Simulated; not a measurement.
# Mo4As8, a composed functional: a self-consistent calculation at fixed positions

Program: an electronic-structure code (development build), plane waves with its own PAW datasets. The cell is a slab in vacuum. It was generated, and needn't be a real material.

## Input

Lengths are in Å, energies in eV and positions fractional. Keys for the starting density, mixing and convergence are left out.

```yaml
crystal:
  lattice:
    - [6.75449, 0.0, 0.0]
    - [-0.921762, -4.785669, 0.0]
    - [0.0, 0.0, 15.540088]
  atoms:
    - { symbol: Mo, position: [0.775069, 0.233833, 0.157925] }
    - { symbol: Mo, position: [0.860881, 0.035522, 0.348133] }
    - { symbol: Mo, position: [0.316587, 0.581279, 0.026952] }
    - { symbol: Mo, position: [0.40423, 0.396574, 0.216231] }
    - { symbol: As, position: [0.989264, 0.222453, 0.029289] }
    - { symbol: As, position: [0.074477, 0.032926, 0.221264] }
    - { symbol: As, position: [0.105024, 0.582691, 0.164296] }
    - { symbol: As, position: [0.208412, 0.384811, 0.351986] }
    - { symbol: As, position: [0.666466, 0.697527, 0.109305] }
    - { symbol: As, position: [0.756024, 0.500967, 0.298419] }
    - { symbol: As, position: [0.413591, 0.111873, 0.073608] }
    - { symbol: As, position: [0.521868, 0.922028, 0.26237] }
kpoints:
  mp_grid: { grid: [3, 4, 1], shift: [0.5, 0.5, 0.0] }
magnetization:
  spin_polarized: false
scf:
  occupations: { method: gaussian, width: 0.1129 }
  lower_state_search: "off"
hamiltonian:
  pseudopotentials: { kind: paw }
  xc: { exchange: { rpw86: 0.28, rpbe: 0.72 }, correlation: pbe }
basis:
  ecutwfc: 420
```

## Result

- Free energy: -58841.2256 eV per cell, -4903.4355 eV per atom (its zero depends on the PAW datasets)
- Energy extrapolated to zero smearing: -58841.1907 eV per cell
- Valence electrons: 176
- k-points at the start of the run: 6
- Spin: not polarised

Electrons near each atom are the smooth valence density's integral over a sphere (radii in Å: Mo 1.40, As 1.40). The spheres may overlap, only waves up to 11 Å⁻¹ are summed, and the values aren't ionic charges.

| Atom | Electrons |
|---|---|
| Mo 1 | 12.94 |
| Mo 2 | 12.61 |
| Mo 3 | 12.58 |
| Mo 4 | 12.94 |
| As 5 | 14.03 |
| As 6 | 14.39 |
| As 7 | 14.39 |
| As 8 | 13.99 |
| As 9 | 14.16 |
| As 10 | 14.19 |
| As 11 | 14.15 |
| As 12 | 14.19 |

Long-wave Fourier components of the smooth valence density, as its integral over the cell times exp(-iG·r), in electrons:

| h k l | d, Å | Re | Im |
|---|---|---|---|
| 0 0 1 | 15.540 | 50.8 | -124 |
| 0 0 2 | 7.770 | -33.7 | -32.7 |
| 1 0 0 | 6.633 | 3.30 | -3.16 |
| 1 0 1 | 6.100 | -1.57 | -10.0 |
| 1 0 -1 | 6.100 | -10.5 | -7.58 |
| 0 0 3 | 5.180 | 16.0 | -5.76 |
| 1 0 2 | 5.045 | -1.95 | -2.28 |
| 1 0 -2 | 5.045 | 3.60 | -21.3 |
| 0 1 0 | 4.786 | -8.36 | -22.0 |
| 0 1 1 | 4.574 | -16.1 | 0.46 |
| 0 1 -1 | 4.574 | 8.87 | -7.92 |
| 1 -1 0 | 4.284 | 8.21 | 28.5 |
| 1 -1 1 | 4.130 | 5.80 | -0.37 |
| 1 -1 -1 | 4.130 | -17.9 | 12.9 |

This state isn't known to be the ground state.
